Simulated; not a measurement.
# Bi2Cu4O6, PBE +U: a self-consistent calculation at fixed positions

Program: an electronic-structure code (development build), plane waves with its own PAW datasets. The cell is a known structure type with other elements put in, then strained and with its atoms displaced. It was generated, and needn't be a real material.

## Input

Lengths are in Å, energies in eV and positions fractional. Keys for the starting density, mixing and convergence are left out.

```yaml
crystal:
  lattice:
    - [9.937351, -0.022063, 0.003058]
    - [-0.009206, 4.13251, 0.013077]
    - [0.001077, 0.011041, 3.491157]
  atoms:
    - { symbol: Bi, position: [0.248843, 0.247862, 0.34276] }
    - { symbol: Bi, position: [0.74313, 0.749865, 0.664345] }
    - { symbol: Cu, position: [0.084683, 0.752262, 0.847007] }
    - { symbol: Cu, position: [0.417526, 0.748034, 0.84542] }
    - { symbol: Cu, position: [0.584541, 0.257091, 0.134571] }
    - { symbol: Cu, position: [0.913974, 0.249584, 0.149418] }
    - { symbol: O, position: [0.075973, 0.238541, 0.860076] }
    - { symbol: O, position: [0.424614, 0.252529, 0.875383] }
    - { symbol: O, position: [0.577243, 0.742583, 0.117731] }
    - { symbol: O, position: [0.921681, 0.745245, 0.118038] }
    - { symbol: O, position: [0.245393, 0.752549, 0.599266] }
    - { symbol: O, position: [0.746823, 0.24825, 0.405819] }
kpoints:
  mp_grid: { grid: [2, 4, 5], shift: [0.5, 0.5, 0.5] }
magnetization:
  spin_polarized: true
scf:
  occupations: { method: fermi_dirac, width: 0.0129 }
hamiltonian:
  pseudopotentials: { kind: paw }
  xc: pbe
  hubbard:
    projectors: all-electron-ortho-atomic
    sites: [{ species: Cu, l: d, u_eff: 4.92 }]
basis:
  ecutwfc: 420
```

## Result

- Free energy: -54686.6157 eV per cell, -4557.2180 eV per atom (its zero depends on the PAW datasets)
- Energy extrapolated to zero smearing: -54686.6157 eV per cell
- Valence electrons: 142
- k-points at the start of the run: 20
- Spin: collinear
- Total spin moment of the cell: about 0.0 μB

Electrons near each atom are the smooth valence density's integral over a sphere (radii in Å: Bi 1.40, Cu 1.40, O 0.95). The spheres may overlap, only waves up to 11 Å⁻¹ are summed, and the values aren't ionic charges. The spin moments are the program's own, from other spheres that don't overlap.

| Atom | Electrons | Spin moment, μB |
|---|---|---|
| Bi 1 | 12.79 | 0.00 |
| Bi 2 | 12.82 | 0.00 |
| Cu 3 | 19.36 | 0.27 |
| Cu 4 | 19.21 | -0.26 |
| Cu 5 | 19.36 | 0.27 |
| Cu 6 | 19.13 | -0.27 |
| O 7 | 5.65 | 0.06 |
| O 8 | 5.67 | -0.06 |
| O 9 | 5.69 | 0.06 |
| O 10 | 5.65 | -0.06 |
| O 11 | 5.76 | 0.00 |
| O 12 | 5.73 | 0.00 |

Long-wave Fourier components of the smooth valence density, as its integral over the cell times exp(-iG·r), in electrons:

| h k l | d, Å | Re | Im |
|---|---|---|---|
| 1 0 0 | 9.937 | -0.68 | 0.47 |
| 2 0 0 | 4.969 | 12.1 | -1.72 |
| 0 1 0 | 4.132 | -0.50 | 0.02 |
| 1 -1 0 | 3.822 | -12.1 | -0.55 |
| 1 1 0 | 3.810 | 15.1 | -1.09 |
| 0 0 1 | 3.491 | 33.1 | 2.35 |
| 3 0 0 | 3.312 | -0.41 | 0.08 |
| 1 0 1 | 3.294 | 20.4 | 0.81 |
| 1 0 -1 | 3.293 | -22.7 | 2.49 |
| 2 -1 0 | 3.184 | -1.54 | -0.40 |
| 2 1 0 | 3.170 | 0.41 | 0.39 |
| 2 0 1 | 2.857 | 40.2 | 1.19 |
| 2 0 -1 | 2.856 | 36.7 | -1.29 |
| 0 1 1 | 2.675 | -49.4 | 0.03 |

This state isn't known to be the ground state.
